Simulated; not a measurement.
# B2Ho, PBE: a self-consistent calculation at fixed positions

Program: an electronic-structure code (development build), plane waves with its own PAW datasets. The cell is a known structure type with other elements put in, then strained and with its atoms displaced. It was generated, and needn't be a real material.

## Input

Lengths are in Å, energies in eV and positions fractional. Keys for the starting density, mixing and convergence are left out.

```yaml
crystal:
  lattice:
    - [3.222948, 0.004483, 0.003405]
    - [-1.607592, 2.791777, -0.007716]
    - [0.003957, -0.00807, 3.742039]
  atoms:
    - { symbol: B, position: [0.338618, 0.674262, 0.500413] }
    - { symbol: B, position: [0.658349, 0.335328, 0.497569] }
    - { symbol: Ho, position: [0.993098, 0.006227, 0.995352] }
kpoints:
  mp_grid: { grid: [6, 6, 5], shift: [0.5, 0.5, 0.0] }
magnetization:
  spin_polarized: false
scf:
  occupations: { method: fermi_dirac }
  lower_state_search: "off"
hamiltonian:
  pseudopotentials: { kind: paw }
  xc: pbe
basis:
  ecutwfc: 420
```

## Result

- Free energy: -11630.1204 eV per cell, -3876.7068 eV per atom (its zero depends on the PAW datasets)
- Energy extrapolated to zero smearing: -11629.8353 eV per cell
- Valence electrons: 27
- k-points at the start of the run: 90
- Spin: not polarised

Electrons near each atom are the smooth valence density's integral over a sphere (radii in Å: B 1.15, Ho 1.40). The spheres may overlap, only waves up to 11 Å⁻¹ are summed, and the values aren't ionic charges.

| Atom | Electrons |
|---|---|
| B 1 | 3.06 |
| B 2 | 3.06 |
| Ho 3 | 19.28 |

Long-wave Fourier components of the smooth valence density, as the integral over the cell of the density times exp(-iG·r), in electrons:

| h k l | d, Å | Re | Im |
|---|---|---|---|
| 0 0 1 | 3.742 | 11.8 | 0.43 |
| 1 0 0 | 2.795 | 11.5 | 0.55 |
| 0 1 0 | 2.794 | 11.6 | -0.47 |
| 1 -1 0 | 2.788 | 11.6 | 1.01 |
| 0 1 -1 | 2.243 | 11.3 | -0.75 |
| 1 -1 1 | 2.240 | 11.2 | 1.21 |
| 1 0 -1 | 2.240 | 11.4 | 0.15 |
| 1 0 1 | 2.239 | 11.4 | 0.78 |
| 0 1 1 | 2.234 | 11.3 | -0.12 |
| 1 -1 -1 | 2.232 | 11.3 | 0.58 |
| 0 0 2 | 1.871 | 9.18 | 0.50 |
| 1 1 0 | 1.615 | 7.02 | 0.02 |
| 2 -1 0 | 1.611 | 6.93 | 0.86 |
| 1 -2 0 | 1.611 | 6.90 | 0.83 |

This state isn't known to be the ground state. Spin polarisation was switched off, and a magnetic state may lie much lower.
